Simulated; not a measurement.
# Sm2Pd2K2O6, BLYP: a self-consistent calculation at fixed positions

Program: an electronic-structure code (development build), plane waves with its own PAW datasets. The cell is strained, with displaced atoms. It was generated, and needn't be a real material.

## Input

Lengths are in Å, energies in eV and positions fractional. Keys for the starting density, mixing and convergence are left out.

```yaml
crystal:
  lattice:
    - [0.002611, 4.006791, -0.001749]
    - [6.676595, -1.999042, -0.002409]
    - [1.900273, 0.004397, -7.230046]
  atoms:
    - { symbol: Sm, position: [0.687296, 0.318868, 0.925804] }
    - { symbol: Sm, position: [0.371644, 0.686177, 0.074402] }
    - { symbol: Pd, position: [0.990561, 0.000492, 0.210606] }
    - { symbol: Pd, position: [0.966518, 0.995963, 0.750596] }
    - { symbol: K, position: [0.343494, 0.739487, 0.548574] }
    - { symbol: K, position: [0.652577, 0.298643, 0.440123] }
    - { symbol: O, position: [0.818529, 0.668453, 0.868427] }
    - { symbol: O, position: [0.162605, 0.355472, 0.120608] }
    - { symbol: O, position: [0.511084, 0.993207, 0.799605] }
    - { symbol: O, position: [0.529797, 0.026709, 0.194391] }
    - { symbol: O, position: [0.162835, 0.312571, 0.715864] }
    - { symbol: O, position: [0.805785, 0.711253, 0.258984] }
kpoints:
  mp_grid: { grid: [5, 3, 3], shift: [0.5, 0.5, 0.5] }
magnetization:
  spin_polarized: false
scf:
  occupations: { method: gaussian, width: 0.104 }
  lower_state_search: "off"
hamiltonian:
  pseudopotentials: { kind: paw }
  xc: blyp
basis:
  ecutwfc: 420
```

## Result

- Free energy: -37007.6347 eV per cell, -3083.9696 eV per atom (its zero depends on the PAW datasets)
- Energy extrapolated to zero smearing: -37007.5439 eV per cell
- Valence electrons: 122
- k-points at the start of the run: 23
- Spin: not polarised

Electrons near each atom are the smooth valence density's integral over a sphere (radii in Å: Sm 1.40, Pd 1.40, K 1.40, O 0.95). The spheres may overlap, only waves up to 11 Å⁻¹ are summed, and the values aren't ionic charges.

| Atom | Electrons |
|---|---|
| Sm 1 | 13.67 |
| Sm 2 | 13.80 |
| Pd 3 | 17.72 |
| Pd 4 | 17.58 |
| K 5 | 7.87 |
| K 6 | 7.87 |
| O 7 | 5.64 |
| O 8 | 5.65 |
| O 9 | 5.70 |
| O 10 | 5.70 |
| O 11 | 5.58 |
| O 12 | 5.70 |

Long-wave Fourier components of the smooth valence density, as its integral over the cell times exp(-iG·r), in electrons:

| h k l | d, Å | Re | Im |
|---|---|---|---|
| 0 0 1 | 7.229 | 24.5 | 0.23 |
| 0 1 0 | 6.458 | 20.0 | 0.87 |
| 0 1 1 | 5.572 | 4.98 | 1.03 |
| 0 1 -1 | 4.302 | -10.1 | -0.27 |
| 1 0 0 | 3.828 | 7.68 | 7.67 |
| 1 -1 0 | 3.826 | 8.91 | 6.77 |
| 0 0 2 | 3.615 | -20.8 | -7.33 |
| 0 1 2 | 3.565 | -25.0 | -6.45 |
| 1 0 1 | 3.495 | -3.78 | 5.40 |
| 1 -1 -1 | 3.491 | -1.63 | 4.32 |
| 1 -1 1 | 3.282 | 2.34 | 1.35 |
| 1 0 -1 | 3.281 | 2.06 | 0.92 |
| 0 2 1 | 3.275 | -4.29 | -1.57 |
| 0 2 0 | 3.229 | 0.24 | 3.86 |

This state isn't known to be the ground state.
